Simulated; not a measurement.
# Ca2Cu2F8, a composed functional: a self-consistent calculation at fixed positions

Program: an electronic-structure code (development build), plane waves with its own PAW datasets. The cell is strained, with displaced atoms. It was generated, and needn't be a real material.

## Input

Lengths are in Å, energies in eV and positions fractional. Keys for the starting density, mixing and convergence are left out.

```yaml
crystal:
  lattice:
    - [0.004237, 5.386882, -0.02828]
    - [5.455146, 0.004237, 0.014813]
    - [2.715476, 2.722697, -5.201317]
  atoms:
    - { symbol: Ca, position: [0.241456, 0.257245, 0.528824] }
    - { symbol: Ca, position: [0.751757, 0.743003, 0.506605] }
    - { symbol: Cu, position: [0.512868, 0.995088, 0.989359] }
    - { symbol: Cu, position: [0.999602, 0.503242, 0.020698] }
    - { symbol: F, position: [0.824437, 0.309983, 0.742562] }
    - { symbol: F, position: [0.316462, 0.484128, 0.705607] }
    - { symbol: F, position: [0.428319, 0.915289, 0.744323] }
    - { symbol: F, position: [0.939289, 0.832016, 0.758035] }
    - { symbol: F, position: [0.668589, 0.521212, 0.269813] }
    - { symbol: F, position: [0.179097, 0.697312, 0.274379] }
    - { symbol: F, position: [0.060488, 0.180143, 0.262777] }
    - { symbol: F, position: [0.522306, 0.028305, 0.285171] }
kpoints:
  mp_grid: { grid: [4, 4, 4], shift: [0.5, 0.5, 0.5] }
magnetization:
  spin_polarized: false
scf:
  occupations: { method: fermi_dirac }
  lower_state_search: "off"
hamiltonian:
  pseudopotentials: { kind: paw }
  xc: { exchange: { b88: 0.84, slater: 0.16 }, correlation: pbe }
basis:
  ecutwfc: 420
```

## Result

- Free energy: -23308.1261 eV per cell, -1942.3438 eV per atom (its zero depends on the PAW datasets)
- Energy extrapolated to zero smearing: -23308.0001 eV per cell
- Valence electrons: 114
- k-points at the start of the run: 32
- Spin: not polarised

Electrons near each atom are the smooth valence density's integral over a sphere (radii in Å: Ca 1.40, Cu 1.40, F 0.96). The spheres may overlap, only waves up to 11 Å⁻¹ are summed, and the values aren't ionic charges.

| Atom | Electrons |
|---|---|
| Ca 1 | 8.70 |
| Ca 2 | 8.58 |
| Cu 3 | 18.50 |
| Cu 4 | 18.62 |
| F 5 | 6.72 |
| F 6 | 6.73 |
| F 7 | 6.70 |
| F 8 | 6.69 |
| F 9 | 6.72 |
| F 10 | 6.71 |
| F 11 | 6.68 |
| F 12 | 6.68 |

Long-wave Fourier components of the smooth valence density, as its integral over the cell times exp(-iG·r), in electrons:

| h k l | d, Å | Re | Im |
|---|---|---|---|
| 0 0 1 | 5.194 | 12.5 | 0.67 |
| 0 1 0 | 4.841 | -0.10 | 3.07 |
| 0 1 1 | 4.819 | 0.81 | 3.90 |
| 1 0 1 | 4.803 | 1.06 | 1.09 |
| 1 0 0 | 4.762 | 0.21 | -0.88 |
| 1 1 1 | 3.836 | -25.9 | 2.14 |
| 1 -1 0 | 3.830 | -26.5 | 2.61 |
| 1 -1 1 | 3.099 | -43.1 | 1.54 |
| 1 1 2 | 3.091 | -42.1 | 7.56 |
| 1 1 0 | 3.080 | -36.5 | -2.30 |
| 1 -1 -1 | 3.066 | -35.1 | -1.79 |
| 0 1 -1 | 2.931 | 2.89 | -1.58 |
| 1 0 2 | 2.927 | -4.36 | -2.71 |
| 0 1 2 | 2.916 | -4.16 | 8.70 |

This state isn't known to be the ground state.
